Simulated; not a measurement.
# PbRb2Cl6, a composed functional: a self-consistent calculation at fixed positions

Program: an electronic-structure code (development build), plane waves with its own PAW datasets. The cell matches entry 1010179 of the Crystallography Open Database, at 1.006 times its volume per atom.

## Input

Lengths are in Å, energies in eV and positions fractional. Keys for the starting density, mixing and convergence are left out.

```yaml
crystal:
  lattice:
    - [0.0, 5.108511, 5.108511]
    - [5.108511, 0.0, 5.108511]
    - [5.108511, 5.108511, 0.0]
  atoms:
    - { symbol: Pb, position: [0.0, 0.0, 0.0] }
    - { symbol: Rb, position: [0.25, 0.25, 0.25] }
    - { symbol: Rb, position: [0.75, 0.75, 0.75] }
    - { symbol: Cl, position: [0.755, 0.245, 0.245] }
    - { symbol: Cl, position: [0.245, 0.755, 0.245] }
    - { symbol: Cl, position: [0.245, 0.755, 0.755] }
    - { symbol: Cl, position: [0.755, 0.245, 0.755] }
    - { symbol: Cl, position: [0.245, 0.245, 0.755] }
    - { symbol: Cl, position: [0.755, 0.755, 0.245] }
kpoints:
  mp_grid: { grid: [3, 3, 3], shift: [0.0, 0.0, 0.0] }
magnetization:
  spin_polarized: false
scf:
  occupations: { method: fermi_dirac }
  lower_state_search: "off"
hamiltonian:
  pseudopotentials: { kind: paw }
  xc: { exchange: { pbe: 0.14, rpbe: 0.86 }, correlation: pbesol }
basis:
  ecutwfc: 420
```

## Result

- Free energy: -25021.6450 eV per cell, -2780.1828 eV per atom (its zero depends on the PAW datasets)
- Energy extrapolated to zero smearing: -25021.6448 eV per cell
- Valence electrons: 74
- k-points at the start of the run: 4
- Spin: not polarised

Electrons near each atom are the smooth valence density's integral over a sphere (radii in Å: Pb 1.40, Rb 1.40, Cl 1.28). The spheres may overlap, only waves up to 11 Å⁻¹ are summed, and the values aren't ionic charges.

| Atom | Electrons |
|---|---|
| Pb 1 | 12.05 |
| Rb 2 | 7.44 |
| Rb 3 | 7.44 |
| Cl 4 | 6.22 |
| Cl 5 | 6.22 |
| Cl 6 | 6.22 |
| Cl 7 | 6.22 |
| Cl 8 | 6.22 |
| Cl 9 | 6.22 |

Long-wave Fourier components of the smooth valence density, as its integral over the cell times exp(-iG·r), in electrons:

| h k l | d, Å | Re | Im |
|---|---|---|---|
| 0 0 1 | 5.899 | 12.5 | 0.00 |
| 0 1 0 | 5.899 | 12.5 | 0.00 |
| 1 0 0 | 5.899 | 12.5 | 0.00 |
| 1 1 1 | 5.899 | 12.5 | 0.00 |
| 0 1 1 | 5.109 | 8.81 | 0.00 |
| 1 0 1 | 5.109 | 8.81 | 0.00 |
| 1 1 0 | 5.109 | 8.81 | 0.00 |
| 0 1 -1 | 3.612 | 10.1 | 0.00 |
| 1 0 -1 | 3.612 | 10.1 | 0.00 |
| 1 1 2 | 3.612 | 10.1 | 0.00 |
| 1 2 1 | 3.612 | 10.1 | 0.00 |
| 1 -1 0 | 3.612 | 10.1 | 0.00 |
| 2 1 1 | 3.612 | 10.1 | 0.00 |
| 0 1 2 | 3.080 | 7.36 | 0.00 |

This state isn't known to be the ground state.
